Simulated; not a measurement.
# DyOs3, a composed functional: a self-consistent calculation at fixed positions

Program: an electronic-structure code (development build), plane waves with its own PAW datasets. The cell is a known structure type with other elements put in, then strained and with its atoms displaced. It was generated, and needn't be a real material.

## Input

Lengths are in Å, energies in eV and positions fractional. Keys for the starting density, mixing and convergence are left out.

```yaml
crystal:
  lattice:
    - [3.96006, -0.000235, 0.013422]
    - [-0.000235, 4.103814, -0.190043]
    - [0.013422, -0.190043, 4.014123]
  atoms:
    - { symbol: Dy, position: [0.013774, 0.99277, 0.994106] }
    - { symbol: Os, position: [0.014122, 0.493857, 0.480382] }
    - { symbol: Os, position: [0.490646, 0.9905, 0.488742] }
    - { symbol: Os, position: [0.456998, 0.504136, 0.983994] }
kpoints:
  mp_grid: { grid: [5, 5, 5], shift: [0.0, 0.5, 0.5] }
magnetization:
  spin_polarized: false
scf:
  occupations: { method: fermi_dirac }
  lower_state_search: standard
hamiltonian:
  pseudopotentials: { kind: paw }
  xc: { exchange: r2scan, correlation: pbesol }
basis:
  ecutwfc: 500
```

## Result

- Free energy: -44854.5645 eV per cell, -11213.6411 eV per atom (its zero depends on the PAW datasets)
- Energy extrapolated to zero smearing: -44854.4717 eV per cell
- Valence electrons: 68
- k-points at the start of the run: 63
- Spin: not polarised

Electrons near each atom are the smooth valence density's integral over a sphere (radii in Å: Dy 1.40, Os 1.40). The spheres may overlap, only waves up to 11 Å⁻¹ are summed, and the values aren't ionic charges.

| Atom | Electrons |
|---|---|
| Dy 1 | 18.41 |
| Os 2 | 14.99 |
| Os 3 | 14.97 |
| Os 4 | 15.01 |

Long-wave Fourier components of the smooth valence density, as its integral over the cell times exp(-iG·r), in electrons:

| h k l | d, Å | Re | Im |
|---|---|---|---|
| 0 1 0 | 4.090 | 3.57 | 1.25 |
| 0 0 1 | 4.001 | 3.61 | -0.52 |
| 1 0 0 | 3.960 | 3.90 | -6.09 |
| 0 1 -1 | 3.004 | 3.51 | 0.60 |
| 1 1 0 | 2.846 | 3.28 | 1.02 |
| 1 -1 0 | 2.845 | 3.06 | 2.06 |
| 1 0 1 | 2.824 | 3.98 | -2.91 |
| 1 0 -1 | 2.805 | 3.70 | -1.23 |
| 0 1 1 | 2.735 | 3.41 | 0.61 |
| 1 -1 1 | 2.399 | 30.6 | 2.14 |
| 1 1 -1 | 2.388 | 30.8 | -0.68 |
| 1 1 1 | 2.256 | 28.0 | 3.72 |
| 1 -1 -1 | 2.245 | 27.9 | -2.40 |
| 0 2 0 | 2.045 | 24.5 | 1.57 |

This state isn't known to be the ground state.
